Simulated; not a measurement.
# Na, r2SCAN: a self-consistent calculation at fixed positions

Program: an electronic-structure code (development build), plane waves with its own PAW datasets. The system is an isolated atom, molecule or cluster in a periodic box.

## Input

Lengths are in Å, energies in eV and positions fractional. Keys for the starting density, mixing and convergence are left out.

```yaml
crystal:
  lattice:
    - [10.779663, 0.0, 0.0]
    - [0.0, 10.199347, 0.0]
    - [0.0, 0.0, 9.644765]
  atoms:
    - { symbol: Na, position: [0.569352, 0.696121, 0.312973] }
kpoints:
  mp_grid: { grid: [1, 1, 1], shift: [0.0, 0.0, 0.0] }
magnetization:
  spin_polarized: false
scf:
  occupations: { method: fermi_dirac }
  lower_state_search: "off"
hamiltonian:
  pseudopotentials: { kind: paw }
  xc: r2scan
basis:
  ecutwfc: 500
```

## Result

- Free energy: -1487.3608 eV per cell, -1487.3608 eV per atom (its zero depends on the PAW datasets)
- Energy extrapolated to zero smearing: -1487.2915 eV per cell
- Valence electrons: 9
- k-points at the start of the run: 1
- Spin: not polarised

Electrons near each atom are the smooth valence density's integral over a sphere (radii in Å: Na 1.40). The spheres may overlap, only waves up to 11 Å⁻¹ are summed, and the values aren't ionic charges.

| Atom | Electrons |
|---|---|
| Na 1 | 8.13 |

Long-wave Fourier components of the smooth valence density, as its integral over the cell times exp(-iG·r), in electrons:

| h k l | d, Å | Re | Im |
|---|---|---|---|
| 1 0 0 | 10.780 | -7.79 | 3.62 |
| 0 1 0 | 10.199 | -2.84 | 8.06 |
| 0 0 1 | 9.645 | -3.27 | -7.83 |
| 1 1 0 | 7.409 | -0.80 | -8.20 |
| 1 -1 0 | 7.409 | 5.76 | 5.89 |
| 1 0 1 | 7.188 | 6.06 | 5.52 |
| 1 0 -1 | 7.188 | -0.33 | -8.19 |
| 0 1 1 | 7.008 | 8.15 | -0.47 |
| 0 1 -1 | 7.008 | -6.06 | -5.47 |
| 1 1 1 | 5.875 | -6.98 | 3.75 |
| 1 1 -1 | 5.875 | 7.58 | 2.33 |
| 1 -1 1 | 5.875 | 3.09 | -7.30 |
| 1 -1 -1 | 5.875 | -7.37 | 2.93 |
| 2 0 0 | 5.390 | 5.03 | -5.98 |

This state isn't known to be the ground state.
